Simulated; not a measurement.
# Fe2Se2, PBE: a self-consistent calculation at fixed positions

Program: an electronic-structure code (development build), plane waves with its own PAW datasets. The cell is a known structure type with other elements put in, at an estimated volume. It was generated, and needn't be a real material.

## Input

Lengths are in Å, energies in eV and positions fractional. Keys for the starting density, mixing and convergence are left out.

```yaml
crystal:
  lattice:
    - [5.23154809, 2.61577404, 2.61577404]
    - [2.61577404, 5.23154809, 2.61577404]
    - [2.61577404, 2.61577404, 5.23154809]
  atoms:
    - { symbol: Fe, position: [0.0, 0.0, 0.0], spin: 4.0 }
    - { symbol: Fe, position: [0.5, 0.5, 0.5], spin: 4.0 }
    - { symbol: Se, position: [0.25, 0.25, 0.25] }
    - { symbol: Se, position: [0.75, 0.75, 0.75] }
kpoints:
  mp_grid: { grid: [6, 6, 6], shift: [0.0, 0.0, 0.0] }
magnetization:
  spin_polarized: true
scf:
  occupations: { method: fermi_dirac, width: 0.0951 }
hamiltonian:
  pseudopotentials: { kind: paw }
  xc: pbe
basis:
  ecutwfc: 420
```

## Result

- Free energy: -19899.0554 eV per cell, -4974.7638 eV per atom (its zero depends on the PAW datasets)
- Energy extrapolated to zero smearing: -19898.9774 eV per cell
- Valence electrons: 64
- k-points at the start of the run: 112 (the crystal's symmetry wasn't imposed)
- Spin: collinear
- Total spin moment of the cell: about 0.0 μB

Electrons near each atom are the smooth valence density's integral over a sphere (radii in Å: Fe 1.40, Se 1.40). The spheres may overlap, only waves up to 11 Å⁻¹ are summed, and the values aren't ionic charges. The spin moments are the program's own, from other spheres that don't overlap.

| Atom | Electrons | Spin moment, μB |
|---|---|---|
| Fe 1 | 15.19 | -3.12 |
| Fe 2 | 15.19 | 3.12 |
| Se 3 | 15.14 | 0.00 |
| Se 4 | 15.14 | 0.00 |

Long-wave Fourier components of the smooth valence density, as the integral over the cell of the density times exp(-iG·r), in electrons:

| h k l | d, Å | Re | Im |
|---|---|---|---|
| 0 1 1 | 3.020 | 0.93 | 0.00 |
| 1 0 1 | 3.020 | 0.93 | 0.00 |
| 1 1 0 | 3.020 | 0.93 | 0.00 |
| 2 2 2 | 3.020 | 0.92 | 0.00 |
| 1 2 1 | 2.616 | 40.6 | 0.00 |
| 1 1 2 | 2.616 | 40.6 | 0.00 |
| 2 1 1 | 2.616 | 40.6 | 0.00 |
| 0 1 -1 | 1.850 | 29.9 | 0.00 |
| 1 -1 0 | 1.850 | 29.9 | 0.00 |
| 1 0 -1 | 1.850 | 29.9 | 0.00 |
| 2 3 3 | 1.850 | 29.9 | 0.00 |
| 3 2 3 | 1.850 | 29.9 | 0.00 |
| 3 3 2 | 1.850 | 29.9 | 0.00 |
| 0 2 0 | 1.577 | 0.96 | 0.00 |

This state isn't known to be the ground state.
